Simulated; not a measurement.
# Fe2Sn2Cu4S8, r2SCAN: a self-consistent calculation at fixed positions

Program: an electronic-structure code (development build), plane waves with its own PAW datasets. The cell is a slab in vacuum. It was generated, and needn't be a real material.

## Input

Lengths are in Å, energies in eV and positions fractional. Keys for the starting density, mixing and convergence are left out.

```yaml
crystal:
  lattice:
    - [7.566499, 0.0, 0.0]
    - [-0.013148, -6.474332, 0.0]
    - [0.0, 0.0, 13.70348]
  atoms:
    - { symbol: Fe, position: [0.326344, 0.21634, 0.141503] }
    - { symbol: Fe, position: [0.825102, 0.559327, 0.362635] }
    - { symbol: Sn, position: [0.811808, 0.213451, 0.144916] }
    - { symbol: Sn, position: [0.320987, 0.566251, 0.364202] }
    - { symbol: Cu, position: [0.08071, 0.705549, 0.143243] }
    - { symbol: Cu, position: [0.56335, 0.057684, 0.363761] }
    - { symbol: Cu, position: [0.563141, 0.716355, 0.145505] }
    - { symbol: Cu, position: [0.072378, 0.057624, 0.371897] }
    - { symbol: S, position: [0.548367, 0.400059, 0.083806] }
    - { symbol: S, position: [0.065235, 0.741672, 0.30884] }
    - { symbol: S, position: [0.30627, 0.878632, 0.091571] }
    - { symbol: S, position: [0.821726, 0.217302, 0.317032] }
    - { symbol: S, position: [0.084079, 0.388865, 0.084161] }
    - { symbol: S, position: [0.571058, 0.725918, 0.298731] }
    - { symbol: S, position: [0.817258, 0.867569, 0.088375] }
    - { symbol: S, position: [0.312554, 0.198058, 0.309867] }
kpoints:
  mp_grid: { grid: [3, 3, 1], shift: [0.5, 0.0, 0.0] }
magnetization:
  spin_polarized: false
scf:
  occupations: { method: fermi_dirac }
  lower_state_search: "off"
hamiltonian:
  pseudopotentials: { kind: paw }
  xc: r2scan
basis:
  ecutwfc: 500
```

## Result

- Free energy: -54819.6085 eV per cell, -3426.2255 eV per atom (its zero depends on the PAW datasets)
- Energy extrapolated to zero smearing: -54819.4480 eV per cell
- Valence electrons: 184
- k-points at the start of the run: 5
- Spin: not polarised

Electrons near each atom are the smooth valence density's integral over a sphere (radii in Å: Fe 1.40, Sn 1.40, Cu 1.40, S 1.32). The spheres may overlap, only waves up to 11 Å⁻¹ are summed, and the values aren't ionic charges.

| Atom | Electrons |
|---|---|
| Fe 1 | 15.77 |
| Fe 2 | 15.45 |
| Sn 3 | 12.37 |
| Sn 4 | 12.40 |
| Cu 5 | 18.90 |
| Cu 6 | 18.58 |
| Cu 7 | 19.00 |
| Cu 8 | 18.69 |
| S 9 | 5.42 |
| S 10 | 5.56 |
| S 11 | 5.37 |
| S 12 | 5.53 |
| S 13 | 5.38 |
| S 14 | 5.63 |
| S 15 | 5.38 |
| S 16 | 5.52 |

Long-wave Fourier components of the smooth valence density, as the integral over the cell of the density times exp(-iG·r), in electrons:

| h k l | d, Å | Re | Im |
|---|---|---|---|
| 0 0 1 | 13.704 | 8.54 | -135 |
| 1 0 0 | 7.566 | -1.89 | -3.68 |
| 0 0 2 | 6.852 | -27.6 | -3.08 |
| 1 0 1 | 6.624 | -5.57 | -1.83 |
| 1 0 -1 | 6.624 | -1.59 | -6.00 |
| 0 1 0 | 6.474 | 6.43 | 7.47 |
| 0 1 1 | 5.854 | -2.89 | 3.22 |
| 0 1 -1 | 5.854 | -15.8 | 12.9 |
| 1 0 2 | 5.079 | -4.02 | 3.57 |
| 1 0 -2 | 5.079 | 8.63 | -6.43 |
| 1 -1 0 | 4.924 | 0.11 | -4.75 |
| 1 1 0 | 4.914 | -4.60 | -1.07 |
| 0 1 2 | 4.706 | 12.2 | 9.55 |
| 0 1 -2 | 4.706 | -13.1 | -16.7 |

This state isn't known to be the ground state. Spin polarisation was switched off, and a magnetic state may lie much lower.
